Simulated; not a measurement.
# FeAsO4, a composed functional +U: a self-consistent calculation at fixed positions

Program: an electronic-structure code (development build), plane waves with its own PAW datasets. The cell is a known structure type with other elements put in, then strained and with its atoms displaced. It was generated, and needn't be a real material.

## Input

Lengths are in Å, energies in eV and positions fractional. Keys for the starting density, mixing and convergence are left out.

```yaml
crystal:
  lattice:
    - [-2.309773, 2.357902, 3.30085]
    - [2.256626, -2.444815, 3.325768]
    - [2.245753, 2.380795, -3.364988]
  atoms:
    - { symbol: Fe, position: [0.966927, 0.968357, 0.006847] }
    - { symbol: As, position: [0.306788, 0.791745, 0.500514] }
    - { symbol: O, position: [0.360789, 0.247437, 0.451925] }
    - { symbol: O, position: [0.686018, 0.186662, 0.071912] }
    - { symbol: O, position: [0.832906, 0.902115, 0.541034] }
    - { symbol: O, position: [0.092651, 0.593907, 0.893851] }
kpoints:
  mp_grid: { grid: [5, 5, 6], shift: [0.5, 0.5, 0.5] }
magnetization:
  spin_polarized: false
scf:
  occupations: { method: methfessel_paxton, width: 0.0576 }
  lower_state_search: "off"
hamiltonian:
  pseudopotentials: { kind: paw }
  xc: { exchange: pbe, correlation: lyp }
  hubbard:
    projectors: all-electron-ortho-atomic
    sites: [{ species: Fe, l: d, u_eff: 1.96 }]
basis:
  ecutwfc: 420
```

## Result

- Free energy: -11600.3180 eV per cell, -1933.3863 eV per atom (its zero depends on the PAW datasets)
- Energy extrapolated to zero smearing: -11600.3180 eV per cell
- Valence electrons: 55
- k-points at the start of the run: 75
- Spin: not polarised

Electrons near each atom are the smooth valence density's integral over a sphere (radii in Å: Fe 1.40, As 1.40, O 0.95). The spheres may overlap, only waves up to 11 Å⁻¹ are summed, and the values aren't ionic charges.

| Atom | Electrons |
|---|---|
| Fe 1 | 18.13 |
| As 2 | 13.91 |
| O 3 | 5.60 |
| O 4 | 5.65 |
| O 5 | 5.51 |
| O 6 | 5.58 |

Eigenvalues of the Hubbard occupation matrices (for one spin):

- Fe 1 3d: 0.44 0.48 0.48 0.81 0.94

Long-wave Fourier components of the smooth valence density, as its integral over the cell times exp(-iG·r), in electrons:

| h k l | d, Å | Re | Im |
|---|---|---|---|
| 0 1 -1 | 3.903 | 9.83 | -5.42 |
| 1 0 0 | 3.804 | 9.90 | -5.48 |
| 1 0 -1 | 3.753 | 16.6 | 9.89 |
| 0 1 0 | 3.693 | 16.9 | 9.18 |
| 1 1 -1 | 3.312 | 9.02 | 11.8 |
| 1 -1 0 | 3.309 | -0.20 | -0.02 |
| 0 0 1 | 3.218 | 0.34 | 0.17 |
| 1 -1 1 | 2.368 | 4.92 | -1.03 |
| 0 2 -1 | 2.348 | 17.0 | -11.4 |
| 1 1 -2 | 2.344 | 14.6 | 11.9 |
| 2 0 -1 | 2.334 | 15.0 | -14.1 |
| 1 1 0 | 2.273 | 13.3 | 10.4 |
| 1 -1 -1 | 2.250 | 7.02 | 1.04 |
| 1 -2 1 | 2.029 | 4.08 | -9.73 |

This state isn't known to be the ground state.
